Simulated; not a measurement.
# Cu2P4Ho2, PBE: a self-consistent calculation at fixed positions

Program: an electronic-structure code (development build), plane waves with its own PAW datasets. The cell is strained, with displaced atoms. It was generated, and needn't be a real material.

## Input

Lengths are in Å, energies in eV and positions fractional. Keys for the starting density, mixing and convergence are left out.

```yaml
crystal:
  lattice:
    - [2.643111, 2.61968, -0.008935]
    - [2.593582, -2.57045, -0.077255]
    - [0.157654, -0.124212, -9.572405]
  atoms:
    - { symbol: Cu, position: [0.266263, 0.248308, 0.510814] }
    - { symbol: Cu, position: [0.831518, 0.769586, 0.494406] }
    - { symbol: P, position: [0.285963, 0.233568, 0.991644] }
    - { symbol: P, position: [0.771351, 0.715894, 0.999991] }
    - { symbol: Ho, position: [0.251145, 0.766574, 0.782099] }
    - { symbol: Ho, position: [0.741419, 0.273214, 0.264943] }
    - { symbol: P, position: [0.25493, 0.76426, 0.337403] }
    - { symbol: P, position: [0.759939, 0.254543, 0.670514] }
kpoints:
  mp_grid: { grid: [5, 5, 2], shift: [0.0, 0.5, 0.5] }
magnetization:
  spin_polarized: false
scf:
  occupations: { method: fermi_dirac }
  lower_state_search: "off"
hamiltonian:
  pseudopotentials: { kind: paw }
  xc: pbe
basis:
  ecutwfc: 420
```

## Result

- Free energy: -38912.4929 eV per cell, -4864.0616 eV per atom (its zero depends on the PAW datasets)
- Energy extrapolated to zero smearing: -38911.8746 eV per cell
- Valence electrons: 100
- k-points at the start of the run: 25
- Spin: not polarised

Electrons near each atom are the smooth valence density's integral over a sphere (radii in Å: Cu 1.40, P 1.39, Ho 1.40). The spheres may overlap, only waves up to 11 Å⁻¹ are summed, and the values aren't ionic charges.

| Atom | Electrons |
|---|---|
| Cu 1 | 18.91 |
| Cu 2 | 18.99 |
| P 3 | 4.48 |
| P 4 | 4.46 |
| Ho 5 | 19.18 |
| Ho 6 | 19.14 |
| P 7 | 4.96 |
| P 8 | 4.73 |

Long-wave Fourier components of the smooth valence density, as its integral over the cell times exp(-iG·r), in electrons:

| h k l | d, Å | Re | Im |
|---|---|---|---|
| 0 0 1 | 9.566 | -30.2 | 0.64 |
| 0 0 2 | 4.783 | 4.08 | 9.45 |
| 1 0 0 | 3.721 | 5.07 | -1.98 |
| 0 1 0 | 3.649 | 1.36 | -0.06 |
| 1 0 1 | 3.473 | 20.7 | -1.88 |
| 1 0 -1 | 3.463 | -33.1 | -2.88 |
| 0 1 1 | 3.458 | -25.2 | 7.72 |
| 0 1 -1 | 3.363 | 21.1 | 0.92 |
| 0 0 3 | 3.189 | -25.7 | 3.41 |
| 0 1 2 | 2.962 | -6.25 | 1.39 |
| 1 0 2 | 2.944 | 9.30 | -2.28 |
| 1 0 -2 | 2.930 | 3.19 | -2.97 |
| 0 1 -2 | 2.844 | 10.4 | 0.39 |
| 1 1 0 | 2.617 | -0.16 | 6.63 |

This state isn't known to be the ground state.
